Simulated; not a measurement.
# Pb2Tl4Zr2Se8, a composed functional: a self-consistent calculation at fixed positions

Program: an electronic-structure code (development build), plane waves with its own PAW datasets. The cell is a slab in vacuum. It was generated, and needn't be a real material.

## Input

Lengths are in Å, energies in eV and positions fractional. Keys for the starting density, mixing and convergence are left out.

```yaml
crystal:
  lattice:
    - [9.063839, 0.0, 0.0]
    - [-4.194975, -7.550426, 0.0]
    - [0.0, 0.0, 22.42328996]
  atoms:
    - { symbol: Pb, position: [0.195525, 0.724114, 0.53426534] }
    - { symbol: Pb, position: [0.042465, 0.406793, 0.37907016] }
    - { symbol: Tl, position: [0.677577, 0.716948, 0.5465499] }
    - { symbol: Tl, position: [0.678625, 0.211852, 0.52922146] }
    - { symbol: Tl, position: [0.516452, 0.389671, 0.38001776] }
    - { symbol: Tl, position: [0.558069, 0.900687, 0.39443999] }
    - { symbol: Zr, position: [0.18352, 0.214907, 0.53138912] }
    - { symbol: Zr, position: [0.030727, 0.897683, 0.38437879] }
    - { symbol: Se, position: [0.440455, 0.313138, 0.60466895] }
    - { symbol: Se, position: [0.913037, 0.056748, 0.45667075] }
    - { symbol: Se, position: [0.050843, 0.923653, 0.61655511] }
    - { symbol: Se, position: [0.320222, 0.060879, 0.4579842] }
    - { symbol: Se, position: [0.338311, 0.507969, 0.47079568] }
    - { symbol: Se, position: [0.03873, 0.359033, 0.59949998] }
    - { symbol: Se, position: [0.887007, 0.599504, 0.45248193] }
    - { symbol: Se, position: [0.48364, 0.889371, 0.62092985] }
kpoints:
  mp_grid: { grid: [3, 3, 1], shift: [0.0, 0.0, 0.0] }
magnetization:
  spin_polarized: false
scf:
  occupations: { method: fermi_dirac, width: 0.1101 }
  lower_state_search: "off"
hamiltonian:
  pseudopotentials: { kind: paw }
  xc: { exchange: b88, correlation: pbe }
efield:
  axis: 3
  dipole_correction: true
  amplitude: 0.245
basis:
  ecutwfc: 420
```

## Result

- Free energy: -122089.7871 eV per cell, -7630.6117 eV per atom (its zero depends on the PAW datasets)
- Energy extrapolated to zero smearing: -122089.4896 eV per cell
- Valence electrons: 232
- k-points at the start of the run: 5
- Spin: not polarised

Electrons near each atom are the smooth valence density's integral over a sphere (radii in Å: Pb 1.40, Tl 1.40, Zr 1.40, Se 1.40). The spheres may overlap, only waves up to 11 Å⁻¹ are summed, and the values aren't ionic charges.

| Atom | Electrons |
|---|---|
| Pb 1 | 11.87 |
| Pb 2 | 11.85 |
| Tl 3 | 11.12 |
| Tl 4 | 11.15 |
| Tl 5 | 11.17 |
| Tl 6 | 11.13 |
| Zr 7 | 9.95 |
| Zr 8 | 9.84 |
| Se 9 | 14.81 |
| Se 10 | 15.01 |
| Se 11 | 14.72 |
| Se 12 | 15.00 |
| Se 13 | 14.99 |
| Se 14 | 14.84 |
| Se 15 | 14.89 |
| Se 16 | 14.69 |

Long-wave Fourier components of the smooth valence density, as its integral over the cell times exp(-iG·r), in electrons:

| h k l | d, Å | Re | Im |
|---|---|---|---|
| 0 0 1 | 22.423 | -198 | 1.95 |
| 0 0 2 | 11.212 | 115 | -3.06 |
| 1 0 0 | 7.923 | 8.13 | -24.7 |
| 1 -1 0 | 7.617 | 12.6 | -0.93 |
| 0 1 0 | 7.550 | 9.37 | -9.38 |
| 0 0 3 | 7.474 | -23.7 | 1.19 |
| 1 0 1 | 7.471 | 0.32 | 15.4 |
| 1 0 -1 | 7.471 | -15.6 | 26.6 |
| 1 -1 1 | 7.213 | -12.8 | -0.80 |
| 1 -1 -1 | 7.213 | -10.2 | 2.41 |
| 0 1 1 | 7.156 | -6.25 | 16.5 |
| 0 1 -1 | 7.156 | -7.30 | -0.23 |
| 1 0 2 | 6.471 | -5.40 | -3.51 |
| 1 0 -2 | 6.471 | 18.2 | -20.5 |

This state isn't known to be the ground state.
